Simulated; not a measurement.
# Cl6TlCs3, PBE: a self-consistent calculation at fixed positions

Program: an electronic-structure code (development build), plane waves with its own PAW datasets. The cell is a known structure type with other elements put in, at an estimated volume. It was generated, and needn't be a real material.

## Input

Lengths are in Å, energies in eV and positions fractional. Keys for the starting density, mixing and convergence are left out.

```yaml
crystal:
  lattice:
    - [0.0, 7.682093, 0.0]
    - [7.682093, 0.0, 0.0]
    - [3.841046, 3.841046, -5.453268]
  atoms:
    - { symbol: Cl, position: [0.0, 0.29, 0.0] }
    - { symbol: Cl, position: [0.29, 0.0, 0.0] }
    - { symbol: Cl, position: [0.0, 0.71, 0.0] }
    - { symbol: Cl, position: [0.71, 0.0, 0.0] }
    - { symbol: Tl, position: [0.0, 0.0, 0.0] }
    - { symbol: Cl, position: [0.21, 0.21, 0.58] }
    - { symbol: Cl, position: [0.79, 0.79, 0.42] }
    - { symbol: Cs, position: [0.5, 0.5, 0.0] }
    - { symbol: Cs, position: [0.75, 0.25, 0.5] }
    - { symbol: Cs, position: [0.25, 0.75, 0.5] }
kpoints:
  mp_grid: { grid: [3, 3, 4], shift: [0.5, 0.5, 0.5] }
magnetization:
  spin_polarized: false
scf:
  occupations: { method: fermi_dirac }
  lower_state_search: "off"
hamiltonian:
  pseudopotentials: { kind: paw }
  xc: pbe
total_charge: 2
basis:
  ecutwfc: 420
```

## Result

- Free energy: -34949.2711 eV per cell, -3494.9271 eV per atom (its zero depends on the PAW datasets)
- Energy extrapolated to zero smearing: -34949.1697 eV per cell
- Valence electrons: 80
- k-points at the start of the run: 12
- Spin: not polarised

Electrons near each atom are the smooth valence density's integral over a sphere (radii in Å: Cl 1.28, Tl 1.40, Cs 1.40). The spheres may overlap, only waves up to 11 Å⁻¹ are summed, and the values aren't ionic charges.

| Atom | Electrons |
|---|---|
| Cl 1 | 6.28 |
| Cl 2 | 6.28 |
| Cl 3 | 6.28 |
| Cl 4 | 6.28 |
| Tl 5 | 12.13 |
| Cl 6 | 6.24 |
| Cl 7 | 6.24 |
| Cs 8 | 6.64 |
| Cs 9 | 6.68 |
| Cs 10 | 6.68 |

Long-wave Fourier components of the smooth valence density, as its integral over the cell times exp(-iG·r), in electrons:

| h k l | d, Å | Re | Im |
|---|---|---|---|
| 0 1 0 | 6.280 | 16.1 | 0.00 |
| 1 0 0 | 6.280 | 16.1 | 0.00 |
| 0 1 1 | 6.280 | 16.1 | 0.00 |
| 1 0 1 | 6.280 | 16.1 | 0.00 |
| 0 0 1 | 5.453 | 16.6 | 0.00 |
| 1 1 1 | 5.432 | 9.72 | 0.00 |
| 1 -1 0 | 5.432 | 9.72 | 0.00 |
| 1 1 0 | 3.849 | 9.18 | 0.00 |
| 1 -1 1 | 3.849 | 9.18 | 0.00 |
| 1 -1 -1 | 3.849 | 9.18 | 0.00 |
| 1 1 2 | 3.849 | 9.18 | 0.00 |
| 0 2 1 | 3.841 | 32.0 | 0.00 |
| 2 0 1 | 3.841 | 32.0 | 0.00 |
| 0 1 -1 | 3.286 | 4.24 | 0.00 |

This state isn't known to be the ground state.
